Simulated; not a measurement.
# Sn4Rh2, r2SCAN +U: a self-consistent calculation at fixed positions

Program: an electronic-structure code (development build), plane waves with its own PAW datasets. The cell is a known structure type with other elements put in, at an estimated volume. It was generated, and needn't be a real material.

## Input

Lengths are in Å, energies in eV and positions fractional. Keys for the starting density, mixing and convergence are left out.

```yaml
crystal:
  lattice:
    - [-3.169254, 3.169254, 2.824004]
    - [3.169254, -3.169254, 2.824004]
    - [3.169254, 3.169254, -2.824004]
  atoms:
    - { symbol: Sn, position: [0.665, 0.165, 0.83] }
    - { symbol: Sn, position: [0.165, 0.335, 0.5] }
    - { symbol: Sn, position: [0.335, 0.835, 0.17] }
    - { symbol: Sn, position: [0.835, 0.665, 0.5] }
    - { symbol: Rh, position: [0.25, 0.25, 0.0] }
    - { symbol: Rh, position: [0.75, 0.75, 0.0] }
kpoints:
  mp_grid: { grid: [4, 4, 4], shift: [0.0, 0.0, 0.0] }
magnetization:
  spin_polarized: false
scf:
  occupations: { method: gaussian, width: 0.0499 }
  lower_state_search: "off"
hamiltonian:
  pseudopotentials: { kind: paw }
  xc: r2scan
  hubbard:
    projectors: all-electron-ortho-atomic
    sites: [{ species: Rh, l: d, u: 3.77, j: 0.47 }]
basis:
  ecutwfc: 500
```

## Result

- Free energy: -36983.0511 eV per cell, -6163.8419 eV per atom (its zero depends on the PAW datasets)
- Energy extrapolated to zero smearing: -36983.0478 eV per cell
- Valence electrons: 90
- k-points at the start of the run: 13
- Spin: not polarised

Electrons near each atom are the smooth valence density's integral over a sphere (radii in Å: Sn 1.40, Rh 1.40). The spheres may overlap, only waves up to 11 Å⁻¹ are summed, and the values aren't ionic charges.

| Atom | Electrons |
|---|---|
| Sn 1 | 12.31 |
| Sn 2 | 12.31 |
| Sn 3 | 12.31 |
| Sn 4 | 12.31 |
| Rh 5 | 16.58 |
| Rh 6 | 16.58 |

Eigenvalues of the Hubbard occupation matrices (for one spin):

- Rh 5 4d: 0.84 0.86 0.87 0.87 0.88
- Rh 6 4d: 0.84 0.86 0.87 0.87 0.88

Long-wave Fourier components of the smooth valence density, as its integral over the cell times exp(-iG·r), in electrons:

| h k l | d, Å | Re | Im |
|---|---|---|---|
| 0 0 1 | 4.482 | 16.5 | 0.00 |
| 1 -1 0 | 4.482 | 16.5 | 0.00 |
| 1 -1 -1 | 3.169 | 6.31 | 0.00 |
| 1 -1 1 | 3.169 | 6.31 | 0.00 |
| 1 1 -1 | 2.824 | 10.3 | 0.00 |
| 0 1 1 | 2.534 | 20.9 | 0.00 |
| 0 1 -2 | 2.534 | -20.9 | 0.00 |
| 1 0 1 | 2.534 | -20.9 | 0.00 |
| 1 0 -2 | 2.534 | 20.9 | 0.00 |
| 1 -2 0 | 2.534 | -20.9 | 0.00 |
| 1 -2 1 | 2.534 | 20.9 | 0.00 |
| 2 -1 0 | 2.534 | 20.9 | 0.00 |
| 2 -1 -1 | 2.534 | -20.9 | 0.00 |
| 0 2 -1 | 2.389 | -24.0 | 0.00 |

This state isn't known to be the ground state.
